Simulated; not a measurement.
# Ge2, a composed functional: a self-consistent calculation at fixed positions

Program: an electronic-structure code (development build), plane waves with its own PAW datasets. The system is an isolated atom, molecule or cluster in a periodic box.

## Input

Lengths are in Å, energies in eV and positions fractional. Keys for the starting density, mixing and convergence are left out.

```yaml
crystal:
  lattice:
    - [12.079596, 0.0, 0.0]
    - [0.0, 11.720523, 0.0]
    - [0.0, 0.0, 9.401277]
  atoms:
    - { symbol: Ge, position: [0.907347, 0.163116, 0.593133] }
    - { symbol: Ge, position: [0.924217, 0.914989, 0.491767] }
kpoints:
  mp_grid: { grid: [1, 1, 1], shift: [0.0, 0.0, 0.0] }
magnetization:
  spin_polarized: false
scf:
  occupations: { method: fermi_dirac }
  lower_state_search: "off"
hamiltonian:
  pseudopotentials: { kind: paw }
  xc: { exchange: r2scan, correlation: pbesol }
basis:
  ecutwfc: 500
```

## Result

- Free energy: -8609.7350 eV per cell, -4304.8675 eV per atom (its zero depends on the PAW datasets)
- Energy extrapolated to zero smearing: -8609.5959 eV per cell
- Valence electrons: 28
- k-points at the start of the run: 1
- Spin: not polarised

Electrons near each atom are the smooth valence density's integral over a sphere (radii in Å: Ge 1.40). The spheres may overlap, only waves up to 11 Å⁻¹ are summed, and the values aren't ionic charges.

| Atom | Electrons |
|---|---|
| Ge 1 | 12.33 |
| Ge 2 | 12.33 |

Long-wave Fourier components of the smooth valence density, as its integral over the cell times exp(-iG·r), in electrons:

| h k l | d, Å | Re | Im |
|---|---|---|---|
| 1 0 0 | 12.080 | 23.4 | 13.7 |
| 0 1 0 | 11.720 | 18.7 | -4.68 |
| 0 0 1 | 9.401 | -24.4 | 6.67 |
| 1 1 0 | 8.412 | 18.9 | 5.50 |
| 1 -1 0 | 8.412 | 12.6 | 12.4 |
| 1 0 1 | 7.419 | -24.1 | -6.48 |
| 1 0 -1 | 7.419 | -16.9 | -17.2 |
| 0 1 1 | 7.334 | -10.3 | 5.76 |
| 0 1 -1 | 7.334 | -23.1 | -0.49 |
| 1 1 1 | 6.269 | -12.6 | -0.21 |
| 1 1 -1 | 6.269 | -19.7 | -12.1 |
| 1 -1 1 | 6.269 | -19.1 | -10.6 |
| 1 -1 -1 | 6.269 | -5.17 | -8.84 |
| 2 0 0 | 6.040 | 12.2 | 21.6 |

This state isn't known to be the ground state.
